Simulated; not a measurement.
# In, PBE: a self-consistent calculation at fixed positions

Program: an electronic-structure code (development build), plane waves with its own PAW datasets. The system is an isolated atom, molecule or cluster in a periodic box.

## Input

Lengths are in Å, energies in eV and positions fractional. Keys for the starting density, mixing and convergence are left out.

```yaml
crystal:
  lattice:
    - [6.680004, 0.0, 0.0]
    - [0.0, 7.613992, 0.0]
    - [0.0, 0.0, 8.322993]
  atoms:
    - { symbol: In, position: [0.033025, 0.855309, 0.572794] }
kpoints:
  mp_grid: { grid: [1, 1, 1], shift: [0.0, 0.0, 0.0] }
magnetization:
  spin_polarized: false
scf:
  occupations: { method: fermi_dirac }
  lower_state_search: "off"
hamiltonian:
  pseudopotentials: { kind: paw }
  xc: pbe
basis:
  ecutwfc: 420
```

## Result

- Free energy: -5595.5125 eV per cell, -5595.5125 eV per atom (its zero depends on the PAW datasets)
- Energy extrapolated to zero smearing: -5595.3868 eV per cell
- Valence electrons: 13
- k-points at the start of the run: 1
- Spin: not polarised

Electrons near each atom are the smooth valence density's integral over a sphere (radii in Å: In 1.40). The spheres may overlap, only waves up to 11 Å⁻¹ are summed, and the values aren't ionic charges.

| Atom | Electrons |
|---|---|
| In 1 | 11.24 |

Long-wave Fourier components of the smooth valence density, as its integral over the cell times exp(-iG·r), in electrons:

| h k l | d, Å | Re | Im |
|---|---|---|---|
| 0 0 1 | 8.323 | -10.6 | 5.20 |
| 0 1 0 | 7.614 | 7.16 | 9.19 |
| 1 0 0 | 6.680 | 11.2 | -2.35 |
| 0 1 1 | 5.618 | -9.62 | -4.67 |
| 0 1 -1 | 5.618 | -2.17 | -10.5 |
| 1 0 1 | 5.210 | -8.26 | 6.47 |
| 1 0 -1 | 5.210 | -10.2 | -2.59 |
| 1 1 0 | 5.021 | 7.92 | 6.70 |
| 1 -1 0 | 5.021 | 4.55 | -9.32 |
| 1 1 1 | 4.300 | -9.34 | -2.33 |
| 1 1 -1 | 4.300 | -3.85 | -8.82 |
| 1 -1 1 | 4.300 | 0.03 | 9.63 |
| 1 -1 -1 | 4.300 | -7.61 | 5.90 |
| 0 0 2 | 4.162 | 5.68 | -7.38 |

This state isn't known to be the ground state.
